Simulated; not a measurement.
# Ba3Cd2As4, PBEsol: a self-consistent calculation at fixed positions

Program: an electronic-structure code (development build), plane waves with its own PAW datasets. The cell is a slab in vacuum. It was generated, and needn't be a real material.

## Input

Lengths are in Å, energies in eV and positions fractional. Keys for the starting density, mixing and convergence are left out.

```yaml
crystal:
  lattice:
    - [7.059098, 0.0, 0.0]
    - [0.132375, 4.661298, 0.0]
    - [0.0, 0.0, 22.71611423]
  atoms:
    - { symbol: Ba, position: [0.506522, 0.100037, 0.37824322] }
    - { symbol: Ba, position: [0.849978, 0.519116, 0.52802752] }
    - { symbol: Ba, position: [0.439013, 0.502776, 0.62175678] }
    - { symbol: Cd, position: [0.227508, 0.126864, 0.51205545] }
    - { symbol: Cd, position: [0.124773, 0.497331, 0.3841636] }
    - { symbol: As, position: [0.9483, 0.033341, 0.41070589] }
    - { symbol: As, position: [0.422873, 0.542282, 0.48145824] }
    - { symbol: As, position: [0.099608, 0.029573, 0.60699227] }
    - { symbol: As, position: [0.791305, 0.034504, 0.6092072] }
kpoints:
  mp_grid: { grid: [3, 4, 1], shift: [0.0, 0.0, 0.0] }
magnetization:
  spin_polarized: false
scf:
  occupations: { method: fermi_dirac }
hamiltonian:
  pseudopotentials: { kind: paw }
  xc: pbesol
basis:
  ecutwfc: 420
```

## Result

- Free energy: -53211.2556 eV per cell, -5912.3617 eV per atom (its zero depends on the PAW datasets)
- Energy extrapolated to zero smearing: -53211.1596 eV per cell
- Valence electrons: 130
- k-points at the start of the run: 7
- Spin: not polarised

Electrons near each atom are the smooth valence density's integral over a sphere (radii in Å: Ba 1.40, Cd 1.40, As 1.40). The spheres may overlap, only waves up to 11 Å⁻¹ are summed, and the values aren't ionic charges.

| Atom | Electrons |
|---|---|
| Ba 1 | 7.37 |
| Ba 2 | 7.45 |
| Ba 3 | 7.37 |
| Cd 4 | 18.94 |
| Cd 5 | 18.73 |
| As 6 | 13.95 |
| As 7 | 14.07 |
| As 8 | 14.37 |
| As 9 | 14.30 |

Long-wave Fourier components of the smooth valence density, as its integral over the cell times exp(-iG·r), in electrons:

| h k l | d, Å | Re | Im |
|---|---|---|---|
| 0 0 1 | 22.716 | -109 | -0.90 |
| 0 0 2 | 11.358 | 57.4 | 1.19 |
| 0 0 3 | 7.572 | -2.76 | -0.70 |
| 1 0 0 | 7.056 | 21.1 | -24.1 |
| 1 0 1 | 6.739 | -24.6 | 18.3 |
| 1 0 -1 | 6.739 | -8.37 | 25.5 |
| 1 0 2 | 5.994 | 15.8 | -12.0 |
| 1 0 -2 | 5.994 | -7.55 | -21.9 |
| 0 0 4 | 5.679 | -29.7 | -0.33 |
| 1 0 3 | 5.162 | 2.59 | 9.31 |
| 1 0 -3 | 5.162 | 20.4 | 15.2 |
| 0 1 0 | 4.661 | 12.5 | -19.3 |
| 0 1 1 | 4.566 | -9.58 | 30.3 |
| 0 1 -1 | 4.566 | -10.1 | 2.85 |

This state isn't known to be the ground state.
